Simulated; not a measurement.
# Ru2S2Tl, PBEsol with spin-orbit coupling: a self-consistent calculation at fixed positions

Program: an electronic-structure code (development build), plane waves with its own PAW datasets. The cell is a known structure type with other elements put in, at an estimated volume. It was generated, and needn't be a real material.

## Input

Lengths are in Å, energies in eV and positions fractional. Keys for the starting density, mixing and convergence are left out.

```yaml
crystal:
  lattice:
    - [0.0, 3.886159, 0.0]
    - [3.886159, 0.0, 0.0]
    - [1.94308, 1.94308, -6.543546]
  atoms:
    - { symbol: Ru, position: [0.75, 0.25, 0.5], spin: 2, spin_axis: [0.27378, 0.27378, -0.922] }
    - { symbol: Ru, position: [0.25, 0.75, 0.5], spin: 2, spin_axis: [0.27378, 0.27378, -0.922] }
    - { symbol: S, position: [0.36, 0.36, 0.28] }
    - { symbol: S, position: [0.64, 0.64, 0.72] }
    - { symbol: Tl, position: [0.0, 0.0, 0.0] }
kpoints:
  mp_grid: { grid: [5, 5, 3], shift: [0.5, 0.5, 0.5] }
magnetization:
  noncollinear: true
  spin_orbit: true
scf:
  occupations: { method: cold, width: 0.1691 }
hamiltonian:
  pseudopotentials: { kind: paw_fr }
  xc: pbesol
basis:
  ecutwfc: 420
```

## Result

- Free energy: -24737.4022 eV per cell, -4947.4804 eV per atom (its zero depends on the PAW datasets)
- Energy extrapolated to zero smearing: -24737.4045 eV per cell
- Valence electrons: 57
- k-points at the start of the run: 24
- Spin: spinor wavefunctions, with every site's spin moment under 0.01 μB

Electrons near each atom are the smooth valence density's integral over a sphere (radii in Å: Ru 1.40, S 1.32, Tl 1.40). The spheres may overlap, only waves up to 11 Å⁻¹ are summed, and the values aren't ionic charges.

| Atom | Electrons |
|---|---|
| Ru 1 | 15.29 |
| Ru 2 | 15.29 |
| S 3 | 5.46 |
| S 4 | 5.46 |
| Tl 5 | 11.16 |

Long-wave Fourier components of the smooth valence density, as its integral over the cell times exp(-iG·r), in electrons:

| h k l | d, Å | Re | Im |
|---|---|---|---|
| 0 0 1 | 6.543 | -19.3 | 0.00 |
| 0 1 1 | 3.725 | 4.00 | 0.00 |
| 1 0 1 | 3.725 | 4.00 | 0.00 |
| 0 1 0 | 3.725 | 4.00 | 0.00 |
| 1 0 0 | 3.725 | 4.00 | 0.00 |
| 0 0 2 | 3.272 | 22.8 | 0.00 |
| 0 1 2 | 2.902 | 10.8 | 0.00 |
| 1 0 2 | 2.902 | 10.8 | 0.00 |
| 0 1 -1 | 2.902 | 10.8 | 0.00 |
| 1 0 -1 | 2.902 | 10.8 | 0.00 |
| 1 -1 0 | 2.748 | -7.10 | 0.00 |
| 1 1 1 | 2.748 | -7.11 | 0.00 |
| 1 1 2 | 2.534 | 21.1 | 0.00 |
| 1 -1 1 | 2.534 | 21.1 | 0.00 |

This state isn't known to be the ground state.
